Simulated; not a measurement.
# Li4Hg4, PBE: a self-consistent calculation at fixed positions

Program: an electronic-structure code (development build), plane waves with its own PAW datasets. The cell is strained, with displaced atoms. It was generated, and needn't be a real material.

## Input

Lengths are in Å, energies in eV and positions fractional. Keys for the starting density, mixing and convergence are left out.

```yaml
crystal:
  lattice:
    - [6.474046, 3.167736, -0.00976]
    - [-0.035049, 6.40557, -0.037334]
    - [0.004454, -0.018667, 3.231968]
  atoms:
    - { symbol: Li, position: [0.287019, 0.143667, 0.368483] }
    - { symbol: Li, position: [0.289141, 0.616008, 0.502192] }
    - { symbol: Li, position: [0.721505, 0.412599, 0.480745] }
    - { symbol: Li, position: [0.755999, 0.87896, 0.505992] }
    - { symbol: Hg, position: [0.989532, 0.024904, 0.042039] }
    - { symbol: Hg, position: [0.997229, 0.457127, 0.934008] }
    - { symbol: Hg, position: [0.515233, 0.264267, 0.953503] }
    - { symbol: Hg, position: [0.501178, 0.75331, 0.10218] }
kpoints:
  mp_grid: { grid: [3, 3, 6], shift: [0.0, 0.0, 0.5] }
magnetization:
  spin_polarized: false
scf:
  occupations: { method: fermi_dirac, width: 0.0755 }
  lower_state_search: "off"
hamiltonian:
  pseudopotentials: { kind: paw }
  xc: pbe
basis:
  ecutwfc: 420
```

## Result

- Free energy: -56074.4885 eV per cell, -7009.3111 eV per atom (its zero depends on the PAW datasets)
- Energy extrapolated to zero smearing: -56074.4613 eV per cell
- Valence electrons: 92
- k-points at the start of the run: 27
- Spin: not polarised

Electrons near each atom are the smooth valence density's integral over a sphere (radii in Å: Li 1.40, Hg 1.40). The spheres may overlap, only waves up to 11 Å⁻¹ are summed, and the values aren't ionic charges.

| Atom | Electrons |
|---|---|
| Li 1 | 3.07 |
| Li 2 | 2.92 |
| Li 3 | 3.17 |
| Li 4 | 2.83 |
| Hg 5 | 18.62 |
| Hg 6 | 18.64 |
| Hg 7 | 18.69 |
| Hg 8 | 18.69 |

Long-wave Fourier components of the smooth valence density, as its integral over the cell times exp(-iG·r), in electrons:

| h k l | d, Å | Re | Im |
|---|---|---|---|
| 1 0 0 | 6.491 | -1.56 | 3.44 |
| 0 1 0 | 5.769 | -1.43 | -7.17 |
| 1 1 0 | 5.719 | 3.16 | -6.42 |
| 1 -1 0 | 3.604 | 0.90 | 6.41 |
| 2 1 0 | 3.568 | -2.81 | -3.64 |
| 2 0 0 | 3.246 | 45.6 | 0.77 |
| 0 0 1 | 3.232 | 41.1 | -3.86 |
| 1 2 0 | 3.203 | 42.3 | 1.40 |
| 1 0 1 | 2.896 | 1.24 | 7.37 |
| 1 0 -1 | 2.890 | 3.82 | -4.38 |
| 0 2 0 | 2.884 | -1.35 | 5.02 |
| 2 2 0 | 2.860 | 0.14 | 8.81 |
| 0 1 -1 | 2.834 | -9.28 | 1.71 |
| 1 1 -1 | 2.825 | 12.6 | 2.91 |

This state isn't known to be the ground state.
